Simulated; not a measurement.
# Pb2Sb2Cl2, HSE06: a self-consistent calculation at fixed positions

Program: an electronic-structure code (development build), plane waves with its own PAW datasets. The cell is a known structure type with other elements put in, then strained and with its atoms displaced. It was generated, and needn't be a real material.

## Input

Lengths are in Å, energies in eV and positions fractional. Keys for the starting density, mixing and convergence are left out.

```yaml
crystal:
  lattice:
    - [4.527622, -0.073662, -0.013278]
    - [-0.073662, 4.345614, -0.059823]
    - [-0.02341, -0.10547, 7.878464]
  atoms:
    - { symbol: Pb, position: [0.233801, 0.240222, 0.184073] }
    - { symbol: Pb, position: [0.728496, 0.700268, 0.801532] }
    - { symbol: Sb, position: [0.175548, 0.701232, 0.021274] }
    - { symbol: Sb, position: [0.720375, 0.267959, 0.981699] }
    - { symbol: Cl, position: [0.254653, 0.234755, 0.665235] }
    - { symbol: Cl, position: [0.721967, 0.753804, 0.34698] }
kpoints:
  mp_grid: { grid: [2, 3, 1], shift: [0, 0, 0] }
magnetization:
  spin_polarized: false
scf:
  occupations: { method: fermi_dirac }
hamiltonian:
  pseudopotentials: { kind: paw }
  xc: hse06
basis:
  ecutwfc: 420
```

## Result

The hybrid ran on the mesh above. Its free energy and density were then corrected to a 4×4×3 mesh, by adding the change that a PBE run showed between the two meshes.

- Free energy: -38952.6965 eV per cell, -6492.1161 eV per atom (its zero depends on the PAW datasets)
- Valence electrons: 72
- k-points at the start of the run: 4
- Spin: not polarised

Electrons near each atom are the smooth valence density's integral over a sphere (radii in Å: Pb 1.40, Sb 1.40, Cl 1.28). The spheres may overlap, only waves up to 11 Å⁻¹ are summed, and the values aren't ionic charges.

| Atom | Electrons |
|---|---|
| Pb 1 | 12.35 |
| Pb 2 | 12.31 |
| Sb 3 | 13.53 |
| Sb 4 | 13.54 |
| Cl 5 | 6.18 |
| Cl 6 | 6.16 |

Long-wave Fourier components of the smooth valence density, as its integral over the cell times exp(-iG·r), in electrons:

| h k l | d, Å | Re | Im |
|---|---|---|---|
| 0 0 1 | 7.876 | 29.0 | 0.41 |
| 1 0 0 | 4.526 | 1.63 | 0.94 |
| 0 1 0 | 4.343 | -6.48 | -0.89 |
| 0 0 2 | 3.938 | 3.04 | -1.31 |
| 1 0 -1 | 3.935 | 15.2 | 2.28 |
| 1 0 1 | 3.913 | -8.47 | -2.43 |
| 0 1 -1 | 3.848 | 1.00 | 0.93 |
| 0 1 1 | 3.760 | -11.5 | -4.23 |
| 1 -1 0 | 3.187 | 5.18 | -5.01 |
| 1 1 0 | 3.083 | -6.21 | 1.66 |
| 1 0 -2 | 2.981 | 23.2 | 3.53 |
| 1 -1 1 | 2.970 | -12.7 | -3.92 |
| 1 0 2 | 2.961 | -17.4 | -2.56 |
| 0 1 -2 | 2.958 | 9.54 | 0.90 |

This state isn't known to be the ground state.
